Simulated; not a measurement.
# ZrSi2, PBE: a self-consistent calculation at fixed positions

Program: an electronic-structure code (development build), plane waves with its own PAW datasets. The cell is a known structure type with other elements put in, then strained and with its atoms displaced. It was generated, and needn't be a real material.

## Input

Lengths are in Å, energies in eV and positions fractional. Keys for the starting density, mixing and convergence are left out.

```yaml
crystal:
  lattice:
    - [1.823726, 3.161432, -0.00287]
    - [-1.819774, 3.159151, -0.001018]
    - [-0.001958, -0.002373, 3.866431]
  atoms:
    - { symbol: Zr, position: [0.973106, 0.016547, 0.99194] }
    - { symbol: Si, position: [0.329973, 0.386317, 0.477133] }
    - { symbol: Si, position: [0.653619, 0.686119, 0.493358] }
kpoints:
  mp_grid: { grid: [6, 6, 5], shift: [0.0, 0.0, 0.0] }
magnetization:
  spin_polarized: false
scf:
  occupations: { method: fermi_dirac }
  lower_state_search: "off"
hamiltonian:
  pseudopotentials: { kind: paw }
  xc: pbe
basis:
  ecutwfc: 420
```

## Result

- Free energy: -5455.0379 eV per cell, -1818.3460 eV per atom (its zero depends on the PAW datasets)
- Energy extrapolated to zero smearing: -5455.0148 eV per cell
- Valence electrons: 20
- k-points at the start of the run: 92
- Spin: not polarised

Electrons near each atom are the smooth valence density's integral over a sphere (radii in Å: Zr 1.40, Si 1.40). The spheres may overlap, only waves up to 11 Å⁻¹ are summed, and the values aren't ionic charges.

| Atom | Electrons |
|---|---|
| Zr 1 | 10.22 |
| Si 2 | 4.43 |
| Si 3 | 4.41 |

Long-wave Fourier components of the smooth valence density, as its integral over the cell times exp(-iG·r), in electrons:

| h k l | d, Å | Re | Im |
|---|---|---|---|
| 0 0 1 | 3.866 | 3.79 | 0.02 |
| 1 1 0 | 3.160 | 5.36 | 0.61 |
| 1 0 0 | 3.158 | 4.83 | 1.00 |
| 0 1 0 | 3.155 | 4.74 | -0.28 |
| 1 1 -1 | 2.448 | 4.77 | -0.01 |
| 1 0 -1 | 2.448 | 5.06 | 0.51 |
| 1 1 1 | 2.445 | 4.84 | 0.48 |
| 0 1 1 | 2.445 | 5.06 | -0.32 |
| 1 0 1 | 2.444 | 4.87 | 1.05 |
| 0 1 -1 | 2.444 | 5.07 | -0.90 |
| 0 0 2 | 1.933 | 2.91 | 0.31 |
| 2 1 0 | 1.825 | 2.21 | 0.61 |
| 1 2 0 | 1.823 | 2.31 | -0.01 |
| 1 -1 0 | 1.822 | 2.25 | 0.63 |

This state isn't known to be the ground state.
